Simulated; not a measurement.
# VF3K, a composed functional: a self-consistent calculation at fixed positions

Program: an electronic-structure code (development build), plane waves with its own PAW datasets. The cell matches entry 4344527 of the Crystallography Open Database, at 1.005 times its volume per atom.

## Input

Lengths are in Å, energies in eV and positions fractional. Keys for the starting density, mixing and convergence are left out.

```yaml
crystal:
  lattice:
    - [4.137697, 0.0, 0.0]
    - [0.0, 4.137697, 0.0]
    - [0.0, 0.0, 4.137697]
  atoms:
    - { symbol: V, position: [0.5, 0.5, 0.5], spin: 2.0 }
    - { symbol: F, position: [0.5, 0.5, 0.0] }
    - { symbol: F, position: [0.0, 0.5, 0.5] }
    - { symbol: F, position: [0.5, 0.0, 0.5] }
    - { symbol: K, position: [0.0, 0.0, 0.0] }
kpoints:
  mp_grid: { grid: [4, 4, 4], shift: [0, 0, 0] }
magnetization:
  spin_polarized: true
scf:
  occupations: { method: fermi_dirac }
hamiltonian:
  pseudopotentials: { kind: paw }
  xc:
    exchange: pbe
    correlation: pbe
    exx: { coeff: 0.35, omega: 0.225 }
basis:
  ecutwfc: 420
```

## Result

- Free energy: -6881.4217 eV per cell, -1376.2843 eV per atom (its zero depends on the PAW datasets)
- Energy extrapolated to zero smearing: -6881.4217 eV per cell
- Valence electrons: 43
- k-points at the start of the run: 10
- Spin: collinear
- Total spin moment of the cell: about 3.0 μB

Electrons near each atom are the smooth valence density's integral over a sphere (radii in Å: V 1.40, F 0.96, K 1.40). The spheres may overlap, only waves up to 11 Å⁻¹ are summed, and the values aren't ionic charges. The spin moments are the program's own, from other spheres that don't overlap.

| Atom | Electrons | Spin moment, μB |
|---|---|---|
| V 1 | 12.30 | 2.29 |
| F 2 | 6.79 | 0.03 |
| F 3 | 6.79 | 0.03 |
| F 4 | 6.79 | 0.03 |
| K 5 | 7.82 | 0.00 |

Long-wave Fourier components of the smooth valence density, as its integral over the cell times exp(-iG·r), in electrons:

| h k l | d, Å | Re | Im |
|---|---|---|---|
| 0 0 1 | 4.138 | -9.88 | 0.00 |
| 0 1 0 | 4.138 | -9.88 | 0.00 |
| 1 0 0 | 4.138 | -9.88 | 0.00 |
| 0 1 1 | 2.926 | 7.70 | 0.00 |
| 0 1 -1 | 2.926 | 7.70 | 0.00 |
| 1 0 1 | 2.926 | 7.70 | 0.00 |
| 1 0 -1 | 2.926 | 7.70 | 0.00 |
| 1 1 0 | 2.926 | 7.70 | 0.00 |
| 1 -1 0 | 2.926 | 7.70 | 0.00 |
| 1 1 1 | 2.389 | 11.2 | 0.00 |
| 1 1 -1 | 2.389 | 11.2 | 0.00 |
| 1 -1 1 | 2.389 | 11.2 | 0.00 |
| 1 -1 -1 | 2.389 | 11.2 | 0.00 |
| 0 0 2 | 2.069 | 21.7 | 0.00 |

This state isn't known to be the ground state.
